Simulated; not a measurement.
# SrF6Cr, r2SCAN: a self-consistent calculation at fixed positions

Program: an electronic-structure code (development build), plane waves with its own PAW datasets. The cell is a slab in vacuum. It was generated, and needn't be a real material.

## Input

Lengths are in Å, energies in eV and positions fractional. Keys for the starting density, mixing and convergence are left out.

```yaml
crystal:
  lattice:
    - [6.000389, 0.0, 0.0]
    - [1.982145, -5.668876, 0.0]
    - [0.0, 0.0, 19.34226431]
  atoms:
    - { symbol: Sr, position: [0.524437, 0.5338, 0.43945217] }
    - { symbol: F, position: [0.610183, 0.613703, 0.56054783] }
    - { symbol: F, position: [0.509609, 0.129803, 0.52785771] }
    - { symbol: F, position: [0.141925, 0.510209, 0.53150491] }
    - { symbol: F, position: [0.810417, 0.815446, 0.4585036] }
    - { symbol: F, position: [0.273454, 0.915147, 0.49623545] }
    - { symbol: F, position: [0.903441, 0.284481, 0.49727992] }
    - { symbol: Cr, position: [0.215695, 0.215612, 0.51289466] }
kpoints:
  mp_grid: { grid: [3, 3, 1], shift: [0.0, 0.5, 0.0] }
magnetization:
  spin_polarized: false
scf:
  occupations: { method: fermi_dirac }
  lower_state_search: "off"
hamiltonian:
  pseudopotentials: { kind: paw }
  xc: r2scan
efield:
  axis: 3
  dipole_correction: true
  amplitude: 0.024
basis:
  ecutwfc: 500
```

## Result

- Free energy: -11795.4964 eV per cell, -1474.4370 eV per atom (its zero depends on the PAW datasets)
- Energy extrapolated to zero smearing: -11795.4101 eV per cell
- Valence electrons: 66
- k-points at the start of the run: 5
- Spin: not polarised

Electrons near each atom are the smooth valence density's integral over a sphere (radii in Å: Sr 1.40, F 0.96, Cr 1.40). The spheres may overlap, only waves up to 11 Å⁻¹ are summed, and the values aren't ionic charges.

| Atom | Electrons |
|---|---|
| Sr 1 | 7.91 |
| F 2 | 6.56 |
| F 3 | 6.71 |
| F 4 | 6.70 |
| F 5 | 6.59 |
| F 6 | 6.74 |
| F 7 | 6.71 |
| Cr 8 | 15.39 |

Long-wave Fourier components of the smooth valence density, as its integral over the cell times exp(-iG·r), in electrons:

| h k l | d, Å | Re | Im |
|---|---|---|---|
| 0 0 1 | 19.342 | -63.7 | 0.87 |
| 0 0 2 | 9.671 | 57.2 | -1.95 |
| 0 0 3 | 6.447 | -47.8 | 3.33 |
| 0 1 0 | 5.669 | -4.74 | -6.72 |
| 1 0 0 | 5.664 | -5.28 | -7.18 |
| 0 1 1 | 5.440 | 5.99 | 6.73 |
| 0 1 -1 | 5.440 | 1.70 | 7.69 |
| 1 0 1 | 5.436 | 6.59 | 7.38 |
| 1 0 -1 | 5.436 | 2.21 | 7.83 |
| 1 1 0 | 4.895 | -10.6 | -10.7 |
| 0 1 2 | 4.891 | -5.58 | -7.49 |
| 0 1 -2 | 4.891 | 2.79 | -9.60 |
| 1 0 2 | 4.888 | -6.27 | -8.16 |
| 1 0 -2 | 4.888 | 2.28 | -9.32 |

This state isn't known to be the ground state.
